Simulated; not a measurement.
# S8Mg2Sc4, a composed functional: a self-consistent calculation at fixed positions

Program: an electronic-structure code (development build), plane waves with its own PAW datasets. The cell is a slab in vacuum. It was generated, and needn't be a real material.

## Input

Lengths are in Å, energies in eV and positions fractional. Keys for the starting density, mixing and convergence are left out.

```yaml
crystal:
  lattice:
    - [7.516313, 0.0, 0.0]
    - [3.731747, 6.477233, 0.0]
    - [0.0, 0.0, 21.78745674]
  atoms:
    - { symbol: S, position: [0.594756, 0.611661, 0.53974609] }
    - { symbol: S, position: [0.893178, 0.420645, 0.39013273] }
    - { symbol: S, position: [0.017547, 0.623313, 0.54138182] }
    - { symbol: S, position: [0.068849, 0.099258, 0.5535869] }
    - { symbol: S, position: [0.571386, 0.063067, 0.53696856] }
    - { symbol: S, position: [0.921205, 0.920649, 0.39943829] }
    - { symbol: S, position: [0.424577, 0.446609, 0.3965819] }
    - { symbol: S, position: [0.42775, 0.908881, 0.39329409] }
    - { symbol: Mg, position: [0.117476, 0.08954, 0.42899216] }
    - { symbol: Mg, position: [0.408755, 0.413316, 0.50043738] }
    - { symbol: Sc, position: [0.895801, 0.926663, 0.60986727] }
    - { symbol: Sc, position: [0.874549, 0.446507, 0.60063089] }
    - { symbol: Sc, position: [0.393681, 0.917403, 0.60594049] }
    - { symbol: Sc, position: [0.732427, 0.747371, 0.46328063] }
kpoints:
  mp_grid: { grid: [3, 3, 1], shift: [0.0, 0.0, 0.0] }
magnetization:
  spin_polarized: false
scf:
  occupations: { method: fermi_dirac }
  lower_state_search: "off"
hamiltonian:
  pseudopotentials: { kind: paw }
  xc: { exchange: r2scan, correlation: pbe }
efield:
  axis: 3
  dipole_correction: true
basis:
  ecutwfc: 500
```

## Result

- Free energy: -19672.0175 eV per cell, -1405.1441 eV per atom (its zero depends on the PAW datasets)
- Energy extrapolated to zero smearing: -19671.8199 eV per cell
- Valence electrons: 112
- k-points at the start of the run: 5
- Spin: not polarised

Electrons near each atom are the smooth valence density's integral over a sphere (radii in Å: S 1.32, Mg 1.40, Sc 1.40). The spheres may overlap, only waves up to 11 Å⁻¹ are summed, and the values aren't ionic charges.

| Atom | Electrons |
|---|---|
| S 1 | 5.62 |
| S 2 | 5.12 |
| S 3 | 5.50 |
| S 4 | 5.49 |
| S 5 | 5.44 |
| S 6 | 5.07 |
| S 7 | 4.97 |
| S 8 | 5.26 |
| Mg 9 | 9.27 |
| Mg 10 | 9.02 |
| Sc 11 | 9.34 |
| Sc 12 | 9.65 |
| Sc 13 | 9.44 |
| Sc 14 | 9.55 |

Long-wave Fourier components of the smooth valence density, as its integral over the cell times exp(-iG·r), in electrons:

| h k l | d, Å | Re | Im |
|---|---|---|---|
| 0 0 1 | 21.788 | -96.3 | 4.79 |
| 0 0 2 | 10.894 | 57.2 | -7.38 |
| 0 0 3 | 7.263 | -13.1 | 7.14 |
| 1 0 0 | 6.513 | 5.02 | 8.60 |
| 1 1 0 | 6.490 | -7.64 | -13.2 |
| 0 1 0 | 6.477 | 8.32 | 8.94 |
| 1 0 1 | 6.240 | -7.10 | -4.58 |
| 1 0 -1 | 6.240 | 1.29 | -9.69 |
| 1 1 1 | 6.220 | 7.96 | 7.82 |
| 1 1 -1 | 6.220 | 6.23 | 12.2 |
| 0 1 1 | 6.209 | -9.07 | -4.54 |
| 0 1 -1 | 6.209 | -2.22 | -10.2 |
| 1 0 2 | 5.590 | 3.96 | 0.19 |
| 1 0 -2 | 5.590 | -8.92 | 7.00 |

This state isn't known to be the ground state.
